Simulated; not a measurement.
# Tl2O4BrGd, PBE: a self-consistent calculation at fixed positions

Program: an electronic-structure code (development build), plane waves with its own PAW datasets. The cell is a known structure type with other elements put in, then strained and with its atoms displaced. It was generated, and needn't be a real material.

## Input

Lengths are in Å, energies in eV and positions fractional. Keys for the starting density, mixing and convergence are left out.

```yaml
crystal:
  lattice:
    - [3.898206, 0.085053, 0.057499]
    - [0.085053, 3.930576, 0.019752]
    - [0.132362, 0.045468, 8.803545]
  atoms:
    - { symbol: Tl, position: [0.509906, 0.450685, 0.709506] }
    - { symbol: Tl, position: [0.537017, 0.4621, 0.297416] }
    - { symbol: O, position: [0.53806, 0.057898, 0.87934] }
    - { symbol: O, position: [0.993969, 0.498188, 0.850432] }
    - { symbol: O, position: [0.435091, 0.001526, 0.137122] }
    - { symbol: O, position: [0.968437, 0.505739, 0.174825] }
    - { symbol: Br, position: [0.957286, 0.988252, 0.518261] }
    - { symbol: Gd, position: [0.033076, 0.986782, 0.005769] }
kpoints:
  mp_grid: { grid: [5, 5, 2], shift: [0.5, 0.0, 0.5] }
magnetization:
  spin_polarized: false
scf:
  occupations: { method: fermi_dirac }
  lower_state_search: "off"
hamiltonian:
  pseudopotentials: { kind: paw }
  xc: pbe
basis:
  ecutwfc: 420
```

## Result

- Free energy: -37265.4104 eV per cell, -4658.1763 eV per atom (its zero depends on the PAW datasets)
- Energy extrapolated to zero smearing: -37265.0733 eV per cell
- Valence electrons: 75
- k-points at the start of the run: 25
- Spin: not polarised

Electrons near each atom are the smooth valence density's integral over a sphere (radii in Å: Tl 1.40, O 0.95, Br 1.40, Gd 1.40). The spheres may overlap, only waves up to 11 Å⁻¹ are summed, and the values aren't ionic charges.

| Atom | Electrons |
|---|---|
| Tl 1 | 11.22 |
| Tl 2 | 11.31 |
| O 3 | 5.60 |
| O 4 | 5.55 |
| O 5 | 5.62 |
| O 6 | 5.61 |
| Br 7 | 6.01 |
| Gd 8 | 16.10 |

Long-wave Fourier components of the smooth valence density, as its integral over the cell times exp(-iG·r), in electrons:

| h k l | d, Å | Re | Im |
|---|---|---|---|
| 0 0 1 | 8.800 | 18.0 | -0.63 |
| 0 0 2 | 4.400 | -3.12 | -0.51 |
| 0 1 0 | 3.928 | -0.22 | -5.05 |
| 1 0 0 | 3.894 | -0.15 | 1.37 |
| 1 0 1 | 3.601 | 10.7 | -4.52 |
| 0 1 1 | 3.599 | 15.9 | 0.53 |
| 0 1 -1 | 3.574 | 12.0 | 0.77 |
| 1 0 -1 | 3.523 | 11.6 | -3.44 |
| 1 0 2 | 2.960 | 17.6 | -4.58 |
| 0 1 2 | 2.944 | 29.1 | 1.16 |
| 0 0 3 | 2.933 | 2.42 | 2.29 |
| 0 1 -2 | 2.917 | 25.5 | 6.67 |
| 1 0 -2 | 2.874 | 22.7 | -1.91 |
| 1 1 0 | 2.827 | 8.86 | 1.09 |

This state isn't known to be the ground state.
